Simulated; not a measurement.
# Al6S24P6, PBE: a self-consistent calculation at fixed positions

Program: an electronic-structure code (development build), plane waves with its own PAW datasets. The cell is a slab in vacuum. It was generated, and needn't be a real material.

## Input

Lengths are in Å, energies in eV and positions fractional. Keys for the starting density, mixing and convergence are left out.

```yaml
crystal:
  lattice:
    - [5.724809, 0.0, 0.0]
    - [0.218397, 8.925589, 0.0]
    - [0.0, 0.0, 32.48118291]
  atoms:
    - { symbol: Al, position: [0.988183, 0.512602, 0.3965942] }
    - { symbol: Al, position: [0.967436, 0.499887, 0.57059877] }
    - { symbol: Al, position: [0.008681, 0.500322, 0.73831002] }
    - { symbol: S, position: [0.230619, 0.14164, 0.34163872] }
    - { symbol: S, position: [0.227965, 0.1318, 0.51885531] }
    - { symbol: S, position: [0.211665, 0.119913, 0.68794257] }
    - { symbol: S, position: [0.727011, 0.146436, 0.27150844] }
    - { symbol: S, position: [0.722935, 0.137086, 0.44107347] }
    - { symbol: S, position: [0.756134, 0.125389, 0.62204362] }
    - { symbol: S, position: [0.757701, 0.880906, 0.34872938] }
    - { symbol: S, position: [0.727707, 0.866925, 0.51325525] }
    - { symbol: S, position: [0.712322, 0.911995, 0.68036123] }
    - { symbol: S, position: [0.245721, 0.889003, 0.27277953] }
    - { symbol: S, position: [0.269215, 0.874931, 0.44864352] }
    - { symbol: S, position: [0.236832, 0.873546, 0.61616997] }
    - { symbol: Al, position: [0.019956, 0.975314, 0.31018993] }
    - { symbol: Al, position: [0.016653, 0.99844, 0.47239717] }
    - { symbol: Al, position: [0.978269, 0.985384, 0.64866549] }
    - { symbol: S, position: [0.815466, 0.630856, 0.26168998] }
    - { symbol: S, position: [0.772553, 0.653192, 0.43513849] }
    - { symbol: S, position: [0.79593, 0.657548, 0.61023014] }
    - { symbol: S, position: [0.173044, 0.642829, 0.35966157] }
    - { symbol: S, position: [0.186001, 0.636273, 0.52271378] }
    - { symbol: S, position: [0.163013, 0.647757, 0.7008851] }
    - { symbol: S, position: [0.215849, 0.375776, 0.26382864] }
    - { symbol: S, position: [0.191054, 0.363421, 0.43540724] }
    - { symbol: S, position: [0.17781, 0.377616, 0.60524909] }
    - { symbol: S, position: [0.801792, 0.376899, 0.3543246] }
    - { symbol: S, position: [0.7724, 0.354439, 0.52411883] }
    - { symbol: S, position: [0.785959, 0.384486, 0.70055098] }
    - { symbol: P, position: [0.476888, 0.003461, 0.31081055] }
    - { symbol: P, position: [0.476147, 0.004893, 0.47798674] }
    - { symbol: P, position: [0.477732, 0.996818, 0.65109468] }
    - { symbol: P, position: [0.973872, 0.502166, 0.30741048] }
    - { symbol: P, position: [0.991263, 0.509517, 0.48010764] }
    - { symbol: P, position: [0.960385, 0.494003, 0.65366269] }
kpoints:
  mp_grid: { grid: [3, 2, 1], shift: [0.0, 0.5, 0.0] }
magnetization:
  spin_polarized: false
scf:
  occupations: { method: cold, width: 0.0105 }
  lower_state_search: "off"
hamiltonian:
  pseudopotentials: { kind: paw }
  xc: pbe
efield:
  axis: 3
  dipole_correction: true
basis:
  ecutwfc: 420
```

## Result

- Free energy: -29410.5803 eV per cell, -816.9606 eV per atom (its zero depends on the PAW datasets)
- Energy extrapolated to zero smearing: -29410.5791 eV per cell
- Valence electrons: 192
- k-points at the start of the run: 3
- Spin: not polarised

Electrons near each atom are the smooth valence density's integral over a sphere (radii in Å: Al 1.40, S 1.32, P 1.39). The spheres may overlap, only waves up to 11 Å⁻¹ are summed, and the values aren't ionic charges.

| Atom | Electrons |
|---|---|
| Al 1 | 3.40 |
| Al 2 | 3.08 |
| Al 3 | 2.63 |
| S 4 | 5.42 |
| S 5 | 5.30 |
| S 6 | 5.37 |
| S 7 | 5.13 |
| S 8 | 5.31 |
| S 9 | 5.57 |
| S 10 | 5.32 |
| S 11 | 5.30 |
| S 12 | 6.03 |
| S 13 | 5.61 |
| S 14 | 5.79 |
| S 15 | 5.52 |
| Al 16 | 3.11 |
| Al 17 | 2.81 |
| Al 18 | 3.72 |
| S 19 | 5.18 |
| S 20 | 5.33 |
| S 21 | 5.40 |
| S 22 | 5.41 |
| S 23 | 5.36 |
| S 24 | 5.37 |
| S 25 | 4.98 |
| S 26 | 5.35 |
| S 27 | 5.47 |
| S 28 | 5.44 |
| S 29 | 5.21 |
| S 30 | 5.52 |
| P 31 | 4.94 |
| P 32 | 5.24 |
| P 33 | 5.61 |
| P 34 | 4.80 |
| P 35 | 4.69 |
| P 36 | 4.82 |

Long-wave Fourier components of the smooth valence density, as the integral over the cell of the density times exp(-iG·r), in electrons:

| h k l | d, Å | Re | Im |
|---|---|---|---|
| 0 0 1 | 32.481 | -119 | -11.8 |
| 0 0 2 | 16.241 | -5.50 | -0.67 |
| 0 0 3 | 10.827 | 41.5 | 11.5 |
| 0 1 0 | 8.926 | 3.23 | 0.56 |
| 0 1 1 | 8.607 | -4.28 | -2.37 |
| 0 1 -1 | 8.607 | -2.45 | -0.01 |
| 0 0 4 | 8.120 | 5.51 | 5.97 |
| 0 1 2 | 7.822 | 0.73 | -0.04 |
| 0 1 -2 | 7.822 | 0.03 | 3.55 |
| 0 1 3 | 6.887 | 5.82 | 3.27 |
| 0 1 -3 | 6.887 | 3.83 | -4.26 |
| 0 0 5 | 6.496 | -35.5 | -26.5 |
| 0 1 4 | 6.006 | -3.02 | 0.54 |
| 0 1 -4 | 6.006 | -0.13 | -3.69 |

This state isn't known to be the ground state.
